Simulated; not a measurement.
# KLaO2, r2SCAN: a self-consistent calculation at fixed positions

Program: an electronic-structure code (development build), plane waves with its own PAW datasets. The cell matches entry 1534369 of the Crystallography Open Database, at 1.017 times its volume per atom.

## Input

Lengths are in Å, energies in eV and positions fractional. Keys for the starting density, mixing and convergence are left out.

```yaml
crystal:
  lattice:
    - [3.721274, 0.0, 0.0]
    - [-1.860637, 3.222724, 0.0]
    - [-1.860637, 1.074241, 6.272529]
  atoms:
    - { symbol: K, position: [0.0, 0.0, 0.0] }
    - { symbol: La, position: [0.5, 0.5, 0.5] }
    - { symbol: O, position: [0.24, 0.76, 0.72] }
    - { symbol: O, position: [0.76, 0.24, 0.28] }
kpoints:
  mp_grid: { grid: [6, 6, 3], shift: [0.5, 0.5, 0.5] }
magnetization:
  spin_polarized: false
scf:
  occupations: { method: fermi_dirac }
  lower_state_search: "off"
hamiltonian:
  pseudopotentials: { kind: paw }
  xc: r2scan
basis:
  ecutwfc: 500
```

## Result

- Free energy: -8950.2754 eV per cell, -2237.5689 eV per atom (its zero depends on the PAW datasets)
- Energy extrapolated to zero smearing: -8950.2754 eV per cell
- Valence electrons: 32
- k-points at the start of the run: 33
- Spin: not polarised

Electrons near each atom are the smooth valence density's integral over a sphere (radii in Å: K 1.40, La 1.40, O 0.95). The spheres may overlap, only waves up to 11 Å⁻¹ are summed, and the values aren't ionic charges.

| Atom | Electrons |
|---|---|
| K 1 | 7.89 |
| La 2 | 8.17 |
| O 3 | 5.62 |
| O 4 | 5.62 |

Long-wave Fourier components of the smooth valence density, as its integral over the cell times exp(-iG·r), in electrons:

| h k l | d, Å | Re | Im |
|---|---|---|---|
| 0 0 1 | 6.272 | -2.89 | 0.00 |
| 0 1 0 | 3.176 | 1.55 | 0.00 |
| 1 0 0 | 3.176 | 1.55 | 0.00 |
| 1 -1 -1 | 3.176 | 1.55 | 0.00 |
| 0 0 2 | 3.136 | 0.80 | 0.00 |
| 0 1 1 | 3.049 | 0.02 | 0.00 |
| 1 0 -1 | 3.049 | 0.02 | 0.00 |
| 1 -1 0 | 3.049 | 0.02 | 0.00 |
| 0 1 -1 | 2.659 | 15.9 | 0.00 |
| 1 0 1 | 2.659 | 15.9 | 0.00 |
| 1 -1 -2 | 2.659 | 15.9 | 0.00 |
| 0 1 2 | 2.448 | 3.78 | 0.00 |
| 1 0 -2 | 2.448 | 3.78 | 0.00 |
| 1 -1 1 | 2.448 | 3.78 | 0.00 |

This state isn't known to be the ground state.
